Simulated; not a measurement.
# Eu2Ge2Se8Zn2, PBE: a self-consistent calculation at fixed positions

Program: an electronic-structure code (development build), plane waves with its own PAW datasets. The cell is a known structure type with other elements put in, then strained and with its atoms displaced. It was generated, and needn't be a real material.

## Input

Lengths are in Å, energies in eV and positions fractional. Keys for the starting density, mixing and convergence are left out.

```yaml
crystal:
  lattice:
    - [-10.039152, 0.122741, 0.105792]
    - [0.027825, -5.217051, 3.396182]
    - [-0.093489, 5.083204, 3.183048]
  atoms:
    - { symbol: Eu, position: [0.498236, 0.638941, 0.645001] }
    - { symbol: Eu, position: [0.012497, 0.657358, 0.651212] }
    - { symbol: Ge, position: [0.248973, 0.937201, 0.381488] }
    - { symbol: Ge, position: [0.7504, 0.376575, 0.933089] }
    - { symbol: Se, position: [0.250787, 0.339076, 0.483216] }
    - { symbol: Se, position: [0.755608, 0.472603, 0.350648] }
    - { symbol: Se, position: [0.418, 0.693924, 0.156522] }
    - { symbol: Se, position: [0.575066, 0.168935, 0.700154] }
    - { symbol: Se, position: [0.080479, 0.705281, 0.172457] }
    - { symbol: Se, position: [0.921256, 0.176814, 0.709745] }
    - { symbol: Se, position: [0.741058, 0.762364, 0.92833] }
    - { symbol: Se, position: [0.243494, 0.943297, 0.757748] }
    - { symbol: Zn, position: [0.247475, 0.363976, 0.026838] }
    - { symbol: Zn, position: [0.749649, 0.03148, 0.371189] }
kpoints:
  mp_grid: { grid: [2, 3, 4], shift: [0.0, 0.5, 0.0] }
magnetization:
  spin_polarized: false
scf:
  occupations: { method: fermi_dirac }
  lower_state_search: "off"
hamiltonian:
  pseudopotentials: { kind: paw }
  xc: pbe
basis:
  ecutwfc: 420
```

## Result

- Free energy: -76510.8132 eV per cell, -5465.0581 eV per atom (its zero depends on the PAW datasets)
- Energy extrapolated to zero smearing: -76509.8974 eV per cell
- Valence electrons: 214
- k-points at the start of the run: 14
- Spin: not polarised

Electrons near each atom are the smooth valence density's integral over a sphere (radii in Å: Eu 1.40, Ge 1.40, Se 1.40, Zn 1.40). The spheres may overlap, only waves up to 11 Å⁻¹ are summed, and the values aren't ionic charges.

| Atom | Electrons |
|---|---|
| Eu 1 | 14.75 |
| Eu 2 | 14.77 |
| Ge 3 | 13.49 |
| Ge 4 | 13.41 |
| Se 5 | 15.11 |
| Se 6 | 15.11 |
| Se 7 | 15.16 |
| Se 8 | 15.15 |
| Se 9 | 15.19 |
| Se 10 | 15.24 |
| Se 11 | 15.13 |
| Se 12 | 15.25 |
| Zn 13 | 11.16 |
| Zn 14 | 11.16 |

Long-wave Fourier components of the smooth valence density, as its integral over the cell times exp(-iG·r), in electrons:

| h k l | d, Å | Re | Im |
|---|---|---|---|
| 1 0 0 | 10.035 | 0.36 | -2.16 |
| 0 1 0 | 5.647 | -13.4 | 14.9 |
| 0 0 1 | 5.439 | -13.7 | 19.6 |
| 0 1 -1 | 5.146 | -29.6 | 0.90 |
| 2 0 0 | 5.018 | -42.7 | -3.32 |
| 1 1 0 | 4.931 | 15.3 | -9.38 |
| 1 -1 0 | 4.912 | -12.5 | -10.1 |
| 1 0 1 | 4.844 | -13.0 | 9.16 |
| 1 0 -1 | 4.722 | 11.8 | 10.1 |
| 1 -1 1 | 4.625 | 7.71 | 5.24 |
| 1 1 -1 | 4.534 | -7.74 | -0.93 |
| 2 1 0 | 3.760 | -6.23 | 24.2 |
| 2 0 1 | 3.745 | -5.12 | 25.7 |
| 2 -1 0 | 3.742 | -13.8 | -28.5 |

This state isn't known to be the ground state.
